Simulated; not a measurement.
# Tl3Lu, r2SCAN: a self-consistent calculation at fixed positions

Program: an electronic-structure code (development build), plane waves with its own PAW datasets. The cell is a known structure type with other elements put in, then strained and with its atoms displaced. It was generated, and needn't be a real material.

## Input

Lengths are in Å, energies in eV and positions fractional. Keys for the starting density, mixing and convergence are left out.

```yaml
crystal:
  lattice:
    - [4.6974, -0.03606, -0.005831]
    - [-0.03606, 4.60959, -0.005856]
    - [-0.005831, -0.005856, 4.731675]
  atoms:
    - { symbol: Tl, position: [0.972101, 0.534805, 0.519269] }
    - { symbol: Tl, position: [0.465669, 0.982135, 0.522246] }
    - { symbol: Tl, position: [0.484341, 0.506747, 0.999754] }
    - { symbol: Lu, position: [0.979989, 0.989668, 0.007889] }
kpoints:
  mp_grid: { grid: [4, 4, 4], shift: [0.0, 0.5, 0.5] }
magnetization:
  spin_polarized: false
scf:
  occupations: { method: fermi_dirac }
  lower_state_search: "off"
hamiltonian:
  pseudopotentials: { kind: paw }
  xc: r2scan
basis:
  ecutwfc: 500
```

## Result

- Free energy: -49119.9986 eV per cell, -12279.9997 eV per atom (its zero depends on the PAW datasets)
- Energy extrapolated to zero smearing: -49119.9737 eV per cell
- Valence electrons: 64
- k-points at the start of the run: 32
- Spin: not polarised

Electrons near each atom are the smooth valence density's integral over a sphere (radii in Å: Tl 1.40, Lu 1.40). The spheres may overlap, only waves up to 11 Å⁻¹ are summed, and the values aren't ionic charges.

| Atom | Electrons |
|---|---|
| Tl 1 | 11.38 |
| Tl 2 | 11.37 |
| Tl 3 | 11.37 |
| Lu 4 | 22.75 |

Long-wave Fourier components of the smooth valence density, as its integral over the cell times exp(-iG·r), in electrons:

| h k l | d, Å | Re | Im |
|---|---|---|---|
| 0 0 1 | 4.732 | 11.2 | 1.53 |
| 1 0 0 | 4.697 | 11.0 | 1.26 |
| 0 1 0 | 4.609 | 11.1 | 4.94 |
| 1 0 -1 | 3.338 | 9.96 | 2.82 |
| 1 0 1 | 3.329 | 10.3 | 0.78 |
| 1 -1 0 | 3.316 | 10.9 | -1.59 |
| 0 1 -1 | 3.306 | 10.4 | -0.24 |
| 0 1 1 | 3.297 | 9.89 | -1.70 |
| 1 1 0 | 3.265 | 10.3 | 1.72 |
| 1 -1 1 | 2.715 | 34.2 | 2.49 |
| 1 -1 -1 | 2.715 | 33.4 | 7.13 |
| 1 1 -1 | 2.692 | 33.1 | 7.34 |
| 1 1 1 | 2.683 | 33.7 | 2.74 |
| 0 0 2 | 2.366 | 29.4 | -4.02 |

This state isn't known to be the ground state.
